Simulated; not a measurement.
# In6Ti10, a composed functional: a self-consistent calculation at fixed positions

Program: an electronic-structure code (development build), plane waves with its own PAW datasets. The cell is a known structure type with other elements put in, then strained and with its atoms displaced. It was generated, and needn't be a real material.

## Input

Lengths are in Å, energies in eV and positions fractional. Keys for the starting density, mixing and convergence are left out.

```yaml
crystal:
  lattice:
    - [7.839804, -0.027748, 0.004608]
    - [-3.943932, 6.788306, 0.004766]
    - [0.003123, 0.005532, 5.316852]
  atoms:
    - { symbol: In, position: [0.607662, 0.016796, 0.252902] }
    - { symbol: In, position: [0.631392, 0.593686, 0.75729] }
    - { symbol: In, position: [0.008924, 0.59534, 0.246152] }
    - { symbol: In, position: [0.40387, 0.001047, 0.731062] }
    - { symbol: In, position: [0.405193, 0.410683, 0.204122] }
    - { symbol: In, position: [0.007932, 0.421498, 0.736633] }
    - { symbol: Ti, position: [0.313585, 0.643094, 0.02298] }
    - { symbol: Ti, position: [0.676031, 0.339821, 0.459794] }
    - { symbol: Ti, position: [0.641132, 0.324972, 0.989072] }
    - { symbol: Ti, position: [0.300804, 0.662909, 0.48029] }
    - { symbol: Ti, position: [0.235693, 0.99243, 0.239195] }
    - { symbol: Ti, position: [0.23609, 0.240608, 0.746519] }
    - { symbol: Ti, position: [0.020177, 0.241434, 0.275669] }
    - { symbol: Ti, position: [0.772061, 0.000244, 0.740814] }
    - { symbol: Ti, position: [0.783592, 0.773978, 0.284111] }
    - { symbol: Ti, position: [0.994634, 0.746382, 0.755724] }
kpoints:
  mp_grid: { grid: [3, 3, 4], shift: [0.5, 0.0, 0.5] }
magnetization:
  spin_polarized: false
scf:
  occupations: { method: methfessel_paxton, width: 0.015 }
  lower_state_search: "off"
hamiltonian:
  pseudopotentials: { kind: paw }
  xc: { exchange: { rpw86: 0.21, slater: 0.79 }, correlation: pbe }
basis:
  ecutwfc: 420
```

## Result

- Free energy: -57186.2472 eV per cell, -3574.1404 eV per atom (its zero depends on the PAW datasets)
- Energy extrapolated to zero smearing: -57186.2472 eV per cell
- Valence electrons: 198
- k-points at the start of the run: 18
- Spin: not polarised

Electrons near each atom are the smooth valence density's integral over a sphere (radii in Å: In 1.40, Ti 1.40). The spheres may overlap, only waves up to 11 Å⁻¹ are summed, and the values aren't ionic charges.

| Atom | Electrons |
|---|---|
| In 1 | 11.90 |
| In 2 | 11.98 |
| In 3 | 12.14 |
| In 4 | 11.90 |
| In 5 | 12.04 |
| In 6 | 12.03 |
| Ti 7 | 11.24 |
| Ti 8 | 11.19 |
| Ti 9 | 11.27 |
| Ti 10 | 11.26 |
| Ti 11 | 10.76 |
| Ti 12 | 10.73 |
| Ti 13 | 10.80 |
| Ti 14 | 10.67 |
| Ti 15 | 10.72 |
| Ti 16 | 10.93 |

Long-wave Fourier components of the smooth valence density, as its integral over the cell times exp(-iG·r), in electrons:

| h k l | d, Å | Re | Im |
|---|---|---|---|
| 1 -1 0 | 6.806 | -12.8 | -4.74 |
| 0 1 0 | 6.774 | -14.9 | -0.65 |
| 1 0 0 | 6.765 | -4.96 | -1.98 |
| 0 0 1 | 5.317 | -1.81 | -3.86 |
| 1 -1 -1 | 4.190 | 1.65 | -4.78 |
| 1 -1 1 | 4.190 | 7.79 | -0.27 |
| 0 1 1 | 4.187 | -4.49 | -1.74 |
| 1 0 1 | 4.184 | -9.40 | -2.04 |
| 0 1 -1 | 4.178 | -3.72 | -2.06 |
| 1 0 -1 | 4.176 | -2.77 | -5.63 |
| 1 -2 0 | 3.925 | -4.13 | 3.36 |
| 2 -1 0 | 3.920 | 1.85 | 9.88 |
| 1 1 0 | 3.901 | -5.90 | 9.54 |
| 2 -2 0 | 3.403 | -0.10 | -1.05 |

This state isn't known to be the ground state.
